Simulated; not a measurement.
# CsCd3Sb3, r2SCAN: a self-consistent calculation at fixed positions

Program: an electronic-structure code (development build), plane waves with its own PAW datasets. The cell is a crystal's, with a point defect. It was generated, and needn't be a real material.

## Input

Lengths are in Å, energies in eV and positions fractional. Keys for the starting density, mixing and convergence are left out.

```yaml
crystal:
  lattice:
    - [4.66361, -0.057861, -0.011997]
    - [-2.381914, 4.040951, 0.032894]
    - [-2.381522, 1.451734, 13.233813]
  atoms:
    - { symbol: Cs, position: [0.495549, 0.497501, 0.502024] }
    - { symbol: Cd, position: [0.104783, 0.926255, 0.259387] }
    - { symbol: Cd, position: [0.911069, 0.081642, 0.742868] }
    - { symbol: Cd, position: [0.692362, 0.297112, 0.089664] }
    - { symbol: Sb, position: [0.223888, 0.779758, 0.693272] }
    - { symbol: Sb, position: [0.764622, 0.21758, 0.307969] }
    - { symbol: Sb, position: [0.003567, 0.993478, 0.006927] }
kpoints:
  mp_grid: { grid: [5, 5, 2], shift: [0.0, 0.5, 0.5] }
magnetization:
  spin_polarized: false
scf:
  occupations: { method: fermi_dirac, width: 0.0783 }
  lower_state_search: "off"
hamiltonian:
  pseudopotentials: { kind: paw }
  xc: r2scan
basis:
  ecutwfc: 500
```

## Result

- Free energy: -49988.3754 eV per cell, -7141.1965 eV per atom (its zero depends on the PAW datasets)
- Energy extrapolated to zero smearing: -49988.3200 eV per cell
- Valence electrons: 114
- k-points at the start of the run: 25
- Spin: not polarised

Electrons near each atom are the smooth valence density's integral over a sphere (radii in Å: Cs 1.40, Cd 1.40, Sb 1.40). The spheres may overlap, only waves up to 11 Å⁻¹ are summed, and the values aren't ionic charges.

| Atom | Electrons |
|---|---|
| Cs 1 | 6.71 |
| Cd 2 | 18.78 |
| Cd 3 | 18.74 |
| Cd 4 | 18.71 |
| Sb 5 | 13.16 |
| Sb 6 | 13.23 |
| Sb 7 | 12.99 |

Long-wave Fourier components of the smooth valence density, as its integral over the cell times exp(-iG·r), in electrons:

| h k l | d, Å | Re | Im |
|---|---|---|---|
| 0 0 1 | 13.218 | 10.4 | -10.9 |
| 0 0 2 | 6.609 | -28.2 | -17.0 |
| 0 0 3 | 4.406 | 29.6 | -17.8 |
| 1 -1 -1 | 4.058 | 28.8 | -15.6 |
| 0 1 0 | 3.985 | 33.4 | -15.3 |
| 1 -1 0 | 3.983 | -3.35 | -11.2 |
| 1 0 0 | 3.969 | 29.0 | 13.1 |
| 0 1 1 | 3.941 | -4.69 | -10.7 |
| 1 0 -1 | 3.908 | -1.77 | 8.24 |
| 1 -1 -2 | 3.784 | 20.7 | -13.6 |
| 1 0 1 | 3.703 | 17.3 | 15.9 |
| 0 1 -1 | 3.701 | 20.6 | -13.1 |
| 1 -1 1 | 3.609 | -23.3 | -1.32 |
| 0 1 2 | 3.598 | -26.2 | -1.55 |

This state isn't known to be the ground state.
